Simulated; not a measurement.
# Sm2Se6Yb2, PBE: a self-consistent calculation at fixed positions

Program: an electronic-structure code (development build), plane waves with its own PAW datasets. The cell is a slab in vacuum. It was generated, and needn't be a real material.

## Input

Lengths are in Å, energies in eV and positions fractional. Keys for the starting density, mixing and convergence are left out.

```yaml
crystal:
  lattice:
    - [9.940572, 0.0, 0.0]
    - [0.030248, 3.997135, 0.0]
    - [0.0, 0.0, 14.209332]
  atoms:
    - { symbol: Sm, position: [0.750699, 0.877243, 0.125875] }
    - { symbol: Sm, position: [0.250989, 0.400939, 0.121627] }
    - { symbol: Se, position: [0.929463, 0.403218, 0.028369] }
    - { symbol: Se, position: [0.437694, 0.918102, 0.224135] }
    - { symbol: Se, position: [0.064778, 0.905859, 0.219804] }
    - { symbol: Se, position: [0.558807, 0.366146, 0.03127] }
    - { symbol: Se, position: [0.742889, 0.417338, 0.268861] }
    - { symbol: Se, position: [0.242226, 0.449868, 0.43734] }
    - { symbol: Yb, position: [0.998086, 0.452109, 0.355412] }
    - { symbol: Yb, position: [0.494035, 0.445217, 0.354301] }
kpoints:
  mp_grid: { grid: [2, 5, 1], shift: [0.5, 0.5, 0.0] }
magnetization:
  spin_polarized: false
scf:
  occupations: { method: fermi_dirac }
  lower_state_search: "off"
hamiltonian:
  pseudopotentials: { kind: paw }
  xc: pbe
basis:
  ecutwfc: 420
```

## Result

- Free energy: -76895.9356 eV per cell, -7689.5936 eV per atom (its zero depends on the PAW datasets)
- Energy extrapolated to zero smearing: -76895.0023 eV per cell
- Valence electrons: 176
- k-points at the start of the run: 5
- Spin: not polarised

Electrons near each atom are the smooth valence density's integral over a sphere (radii in Å: Sm 1.40, Se 1.40, Yb 1.40). The spheres may overlap, only waves up to 11 Å⁻¹ are summed, and the values aren't ionic charges.

| Atom | Electrons |
|---|---|
| Sm 1 | 13.61 |
| Sm 2 | 13.57 |
| Se 3 | 14.83 |
| Se 4 | 15.06 |
| Se 5 | 15.04 |
| Se 6 | 14.82 |
| Se 7 | 15.16 |
| Se 8 | 14.94 |
| Yb 9 | 22.04 |
| Yb 10 | 22.06 |

Long-wave Fourier components of the smooth valence density, as its integral over the cell times exp(-iG·r), in electrons:

| h k l | d, Å | Re | Im |
|---|---|---|---|
| 0 0 1 | 14.209 | 13.4 | -117 |
| 1 0 0 | 9.940 | -0.48 | -0.46 |
| 1 0 1 | 8.145 | -1.12 | 23.4 |
| 1 0 -1 | 8.145 | -0.47 | 21.4 |
| 0 0 2 | 7.105 | -15.1 | 7.70 |
| 1 0 2 | 5.780 | 9.20 | -3.28 |
| 1 0 -2 | 5.780 | -6.16 | -4.07 |
| 2 0 0 | 4.970 | 26.7 | 0.77 |
| 0 0 3 | 4.736 | 29.3 | -23.5 |
| 2 0 1 | 4.691 | -5.25 | -16.7 |
| 2 0 -1 | 4.691 | -4.97 | 19.7 |
| 1 0 3 | 4.276 | -12.4 | 21.2 |
| 1 0 -3 | 4.276 | 9.56 | 23.8 |
| 2 0 2 | 4.072 | -7.59 | 34.8 |

This state isn't known to be the ground state.
